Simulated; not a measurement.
# I2Na2O4H8, PBE: a self-consistent calculation at fixed positions

Program: an electronic-structure code (development build), plane waves with its own PAW datasets. The cell is a slab in vacuum. It was generated, and needn't be a real material.

## Input

Lengths are in Å, energies in eV and positions fractional. Keys for the starting density, mixing and convergence are left out.

```yaml
crystal:
  lattice:
    - [7.147719, 0.0, 0.0]
    - [-2.423059, -5.569391, 0.0]
    - [0.0, 0.0, 22.18145638]
  atoms:
    - { symbol: I, position: [0.621698, 0.914, 0.53234871] }
    - { symbol: I, position: [0.060703, 0.80718, 0.40408842] }
    - { symbol: Na, position: [0.277789, 0.507749, 0.6046654] }
    - { symbol: Na, position: [0.98068, 0.860697, 0.61679703] }
    - { symbol: O, position: [0.226312, 0.145016, 0.54826248] }
    - { symbol: O, position: [0.443725, 0.580274, 0.38320297] }
    - { symbol: O, position: [0.682812, 0.185076, 0.383224] }
    - { symbol: O, position: [0.998607, 0.549036, 0.5514179] }
    - { symbol: H, position: [0.797248, 0.336802, 0.38920248] }
    - { symbol: H, position: [0.878037, 0.381221, 0.54112437] }
    - { symbol: H, position: [0.641777, 0.122822, 0.42439406] }
    - { symbol: H, position: [0.032541, 0.599898, 0.50778302] }
    - { symbol: H, position: [0.148135, 0.078548, 0.50998987] }
    - { symbol: H, position: [0.52257, 0.642538, 0.42179338] }
    - { symbol: H, position: [0.351474, 0.113144, 0.5460532] }
    - { symbol: H, position: [0.325025, 0.616871, 0.38475885] }
kpoints:
  mp_grid: { grid: [3, 3, 1], shift: [0.5, 0.5, 0.0] }
magnetization:
  spin_polarized: false
scf:
  occupations: { method: cold, width: 0.146 }
  lower_state_search: "off"
hamiltonian:
  pseudopotentials: { kind: paw }
  xc: pbe
efield:
  axis: 3
  dipole_correction: true
basis:
  ecutwfc: 420
```

## Result

- Free energy: -20398.0030 eV per cell, -1274.8752 eV per atom (its zero depends on the PAW datasets)
- Energy extrapolated to zero smearing: -20398.0076 eV per cell
- Valence electrons: 84
- k-points at the start of the run: 5
- Spin: not polarised

Electrons near each atom are the smooth valence density's integral over a sphere (radii in Å: I 1.40, Na 1.40, O 0.95, H 0.66). The spheres may overlap, only waves up to 11 Å⁻¹ are summed, and the values aren't ionic charges.

| Atom | Electrons |
|---|---|
| I 1 | 15.08 |
| I 2 | 15.01 |
| Na 3 | 8.21 |
| Na 4 | 8.19 |
| O 5 | 5.95 |
| O 6 | 5.91 |
| O 7 | 5.92 |
| O 8 | 5.88 |
| H 9 | 1.06 |
| H 10 | 0.83 |
| H 11 | 1.01 |
| H 12 | 0.93 |
| H 13 | 0.93 |
| H 14 | 0.95 |
| H 15 | 0.99 |
| H 16 | 1.08 |

Long-wave Fourier components of the smooth valence density, as its integral over the cell times exp(-iG·r), in electrons:

| h k l | d, Å | Re | Im |
|---|---|---|---|
| 0 0 1 | 22.181 | -71.3 | -0.90 |
| 0 0 2 | 11.091 | 39.4 | -0.91 |
| 0 0 3 | 7.394 | -3.08 | 6.61 |
| 1 0 0 | 6.554 | 8.32 | -4.57 |
| 1 0 1 | 6.286 | -2.98 | 5.69 |
| 1 0 -1 | 6.286 | -9.47 | 0.52 |
| 1 0 2 | 5.643 | -3.84 | -1.92 |
| 1 0 -2 | 5.643 | 5.47 | 3.37 |
| 0 1 0 | 5.569 | 9.23 | 21.1 |
| 0 0 4 | 5.545 | -22.8 | -14.8 |
| 1 -1 0 | 5.451 | -1.53 | 1.48 |
| 0 1 1 | 5.402 | -8.20 | -17.6 |
| 0 1 -1 | 5.402 | -10.4 | -17.6 |
| 1 -1 1 | 5.293 | -4.68 | 2.90 |

This state isn't known to be the ground state.
